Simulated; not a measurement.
# Au2Cd2Li4Ga2As2, PBE: a self-consistent calculation at fixed positions

Program: an electronic-structure code (development build), plane waves with its own PAW datasets. The cell is a stack of two films. It was generated, and needn't be a real material.

## Input

Lengths are in Å, energies in eV and positions fractional. Keys for the starting density, mixing and convergence are left out.

```yaml
crystal:
  lattice:
    - [4.231947, 0.068221, -0.018627]
    - [2.175055, 3.716021, -0.009218]
    - [-0.064712, 0.000382, 15.395339]
  atoms:
    - { symbol: Au, position: [0.469104, 0.19731, 0.108392] }
    - { symbol: Au, position: [0.822188, 0.470086, 0.403201] }
    - { symbol: Cd, position: [0.253097, 0.759568, 0.234582] }
    - { symbol: Cd, position: [0.50005, 0.140441, 0.509605] }
    - { symbol: Li, position: [0.226235, 0.776368, 0.028467] }
    - { symbol: Li, position: [0.486659, 0.198874, 0.28847] }
    - { symbol: Li, position: [0.92604, 0.483624, 0.168975] }
    - { symbol: Li, position: [0.240922, 0.76917, 0.447549] }
    - { symbol: Ga, position: [0.101327, 0.073288, 0.650279] }
    - { symbol: Ga, position: [0.407443, 0.379933, 0.842003] }
    - { symbol: As, position: [0.448175, 0.39982, 0.716266] }
    - { symbol: As, position: [0.762612, 0.755547, 0.880666] }
kpoints:
  mp_grid: { grid: [5, 5, 2], shift: [0.5, 0.0, 0.5] }
magnetization:
  spin_polarized: false
scf:
  occupations: { method: fermi_dirac }
  lower_state_search: "off"
hamiltonian:
  pseudopotentials: { kind: paw }
  xc: pbe
basis:
  ecutwfc: 420
```

## Result

- Free energy: -60903.8598 eV per cell, -5075.3216 eV per atom (its zero depends on the PAW datasets)
- Energy extrapolated to zero smearing: -60903.7929 eV per cell
- Valence electrons: 146
- k-points at the start of the run: 25
- Spin: not polarised

Electrons near each atom are the smooth valence density's integral over a sphere (radii in Å: Au 1.40, Cd 1.40, Li 1.40, Ga 1.40, As 1.40). The spheres may overlap, only waves up to 11 Å⁻¹ are summed, and the values aren't ionic charges.

| Atom | Electrons |
|---|---|
| Au 1 | 17.86 |
| Au 2 | 17.83 |
| Cd 3 | 18.83 |
| Cd 4 | 18.72 |
| Li 5 | 2.63 |
| Li 6 | 2.97 |
| Li 7 | 3.30 |
| Li 8 | 3.26 |
| Ga 9 | 11.85 |
| Ga 10 | 12.74 |
| As 11 | 14.51 |
| As 12 | 14.05 |

Long-wave Fourier components of the smooth valence density, as its integral over the cell times exp(-iG·r), in electrons:

| h k l | d, Å | Re | Im |
|---|---|---|---|
| 0 0 1 | 15.395 | -10.5 | -2.10 |
| 0 0 2 | 7.697 | -9.61 | 0.91 |
| 0 0 3 | 5.132 | -26.0 | -6.57 |
| 0 0 4 | 3.849 | -10.6 | 15.3 |
| 1 1 0 | 3.720 | -1.30 | 21.2 |
| 0 1 0 | 3.680 | -6.51 | -16.7 |
| 1 1 -1 | 3.622 | 8.92 | 20.3 |
| 1 0 0 | 3.618 | -32.5 | -12.5 |
| 1 1 1 | 3.610 | -14.9 | 13.2 |
| 0 1 1 | 3.580 | 9.86 | 12.1 |
| 0 1 -1 | 3.579 | -16.3 | 15.9 |
| 1 0 -1 | 3.528 | -0.08 | 2.13 |
| 1 0 1 | 3.516 | -9.62 | -9.03 |
| 1 1 -2 | 3.359 | -37.2 | 12.1 |

This state isn't known to be the ground state.
